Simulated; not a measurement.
# Cu4S8Y4, r2SCAN: a self-consistent calculation at fixed positions

Program: an electronic-structure code (development build), plane waves with its own PAW datasets. The cell is a slab in vacuum. It was generated, and needn't be a real material.

## Input

Lengths are in Å, energies in eV and positions fractional. Keys for the starting density, mixing and convergence are left out.

```yaml
crystal:
  lattice:
    - [3.995173, 0.0, 0.0]
    - [0.072411, -6.246536, 0.0]
    - [0.0, 0.0, 26.47442897]
  atoms:
    - { symbol: Cu, position: [0.231304, 0.600377, 0.6805943] }
    - { symbol: Cu, position: [0.746237, 0.094447, 0.48085072] }
    - { symbol: Cu, position: [0.251598, 0.877274, 0.42386624] }
    - { symbol: Cu, position: [0.73924, 0.369457, 0.73218235] }
    - { symbol: S, position: [0.256289, 0.211014, 0.68734385] }
    - { symbol: S, position: [0.758335, 0.722247, 0.47495746] }
    - { symbol: S, position: [0.257131, 0.259977, 0.42956861] }
    - { symbol: S, position: [0.735617, 0.738116, 0.72842269] }
    - { symbol: "Y", position: [0.26095, 0.492049, 0.52163699] }
    - { symbol: "Y", position: [0.747898, 0.985148, 0.63629901] }
    - { symbol: "Y", position: [0.256507, 0.9971, 0.26781765] }
    - { symbol: "Y", position: [0.732243, 0.500094, 0.38199978] }
    - { symbol: S, position: [0.259518, 0.765702, 0.59976387] }
    - { symbol: S, position: [0.753091, 0.258948, 0.55555153] }
    - { symbol: S, position: [0.245079, 0.729383, 0.34810398] }
    - { symbol: S, position: [0.737565, 0.218574, 0.30183119] }
kpoints:
  mp_grid: { grid: [5, 3, 1], shift: [0.0, 0.5, 0.0] }
magnetization:
  spin_polarized: false
scf:
  occupations: { method: fermi_dirac }
hamiltonian:
  pseudopotentials: { kind: paw }
  xc: r2scan
basis:
  ecutwfc: 500
efield:
  axis: 3
  dipole_correction: true
```

## Result

- Free energy: -49230.2122 eV per cell, -3076.8883 eV per atom (its zero depends on the PAW datasets)
- Energy extrapolated to zero smearing: -49230.0941 eV per cell
- Valence electrons: 168
- k-points at the start of the run: 8
- Spin: not polarised

Electrons near each atom are the smooth valence density's integral over a sphere (radii in Å: Cu 1.40, S 1.32, Y 1.40). The spheres may overlap, only waves up to 11 Å⁻¹ are summed, and the values aren't ionic charges.

| Atom | Electrons |
|---|---|
| Cu 1 | 18.37 |
| Cu 2 | 18.52 |
| Cu 3 | 18.52 |
| Cu 4 | 18.23 |
| S 5 | 5.37 |
| S 6 | 5.47 |
| S 7 | 5.44 |
| S 8 | 5.24 |
| Y 9 | 8.85 |
| Y 10 | 8.81 |
| Y 11 | 8.77 |
| Y 12 | 8.84 |
| S 13 | 5.52 |
| S 14 | 5.53 |
| S 15 | 5.55 |
| S 16 | 5.43 |

Long-wave Fourier components of the smooth valence density, as its integral over the cell times exp(-iG·r), in electrons:

| h k l | d, Å | Re | Im |
|---|---|---|---|
| 0 0 1 | 26.474 | -103 | 19.5 |
| 0 0 2 | 13.237 | -2.73 | 1.22 |
| 0 0 3 | 8.825 | 22.4 | -39.4 |
| 0 0 4 | 6.619 | 22.5 | 45.2 |
| 0 1 0 | 6.247 | 1.16 | 0.67 |
| 0 1 1 | 6.080 | -5.68 | -32.8 |
| 0 1 -1 | 6.080 | -13.0 | 24.9 |
| 0 1 2 | 5.649 | 19.7 | 15.8 |
| 0 1 -2 | 5.649 | 23.4 | -10.3 |
| 0 0 5 | 5.295 | -32.5 | -17.0 |
| 0 1 3 | 5.098 | -15.7 | 26.7 |
| 0 1 -3 | 5.098 | -20.7 | -0.71 |
| 0 1 4 | 4.543 | -10.6 | -26.1 |
| 0 1 -4 | 4.543 | 11.1 | -27.0 |

This state isn't known to be the ground state.
